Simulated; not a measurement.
# Cu2O6P2H4, LDA: a self-consistent calculation at fixed positions

Program: an electronic-structure code (development build), plane waves with its own PAW datasets. The cell is a known structure type with other elements put in, at an estimated volume. It was generated, and needn't be a real material.

## Input

Lengths are in Å, energies in eV and positions fractional. Keys for the starting density, mixing and convergence are left out.

```yaml
crystal:
  lattice:
    - [3.432037, 0.0, 0.0]
    - [0.0, 6.257088, 0.0]
    - [-1.561875, 0.0, 7.472999]
  atoms:
    - { symbol: Cu, position: [0.5, 0.5, 0.5] }
    - { symbol: Cu, position: [0.5, 0.0, 0.5] }
    - { symbol: O, position: [0.106, 0.75, 0.4409] }
    - { symbol: O, position: [0.894, 0.25, 0.5591] }
    - { symbol: O, position: [0.4246, 0.4397, 0.2293] }
    - { symbol: O, position: [0.5754, 0.9397, 0.7707] }
    - { symbol: O, position: [0.5754, 0.5603, 0.7707] }
    - { symbol: O, position: [0.4246, 0.0603, 0.2293] }
    - { symbol: P, position: [0.4161, 0.25, 0.1517] }
    - { symbol: P, position: [0.5839, 0.75, 0.8483] }
    - { symbol: H, position: [0.399762, 0.25, 0.002705] }
    - { symbol: H, position: [0.600238, 0.75, 0.997295] }
    - { symbol: H, position: [0.048, 0.75, 0.317] }
    - { symbol: H, position: [0.952, 0.25, 0.683] }
kpoints:
  mp_grid: { grid: [5, 3, 3], shift: [0.0, 0.5, 0.0] }
magnetization:
  spin_polarized: false
scf:
  occupations: { method: fermi_dirac }
  lower_state_search: "off"
hamiltonian:
  pseudopotentials: { kind: paw }
  xc: lda
basis:
  ecutwfc: 420
```

## Result

- Free energy: -17944.8539 eV per cell, -1281.7753 eV per atom (its zero depends on the PAW datasets)
- Energy extrapolated to zero smearing: -17944.7340 eV per cell
- Valence electrons: 88
- k-points at the start of the run: 16
- Spin: not polarised

Electrons near each atom are the smooth valence density's integral over a sphere (radii in Å: Cu 1.40, O 0.95, P 1.39, H 0.66). The spheres may overlap, only waves up to 11 Å⁻¹ are summed, and the values aren't ionic charges.

| Atom | Electrons |
|---|---|
| Cu 1 | 18.58 |
| Cu 2 | 18.58 |
| O 3 | 5.82 |
| O 4 | 5.82 |
| O 5 | 6.08 |
| O 6 | 6.08 |
| O 7 | 6.08 |
| O 8 | 6.08 |
| P 9 | 9.99 |
| P 10 | 9.99 |
| H 11 | 0.99 |
| H 12 | 0.99 |
| H 13 | 1.17 |
| H 14 | 1.17 |

Long-wave Fourier components of the smooth valence density, as its integral over the cell times exp(-iG·r), in electrons:

| h k l | d, Å | Re | Im |
|---|---|---|---|
| 0 0 1 | 7.473 | -38.2 | 0.00 |
| 0 1 1 | 4.798 | -7.64 | 0.00 |
| 0 1 -1 | 4.798 | 7.64 | 0.00 |
| 0 0 2 | 3.736 | 19.1 | 0.00 |
| 1 0 0 | 3.359 | -43.6 | 0.00 |
| 1 0 -1 | 3.329 | 30.1 | 0.00 |
| 0 1 2 | 3.208 | -12.6 | 0.00 |
| 0 1 -2 | 3.208 | 12.6 | 0.00 |
| 0 2 0 | 3.128 | 27.8 | 0.00 |
| 1 1 0 | 2.960 | 0.23 | 0.00 |
| 1 -1 0 | 2.960 | -0.23 | 0.00 |
| 1 1 -1 | 2.939 | -18.8 | 0.00 |
| 1 -1 -1 | 2.939 | 18.8 | 0.00 |
| 0 2 1 | 2.886 | -21.4 | 0.00 |

This state isn't known to be the ground state.
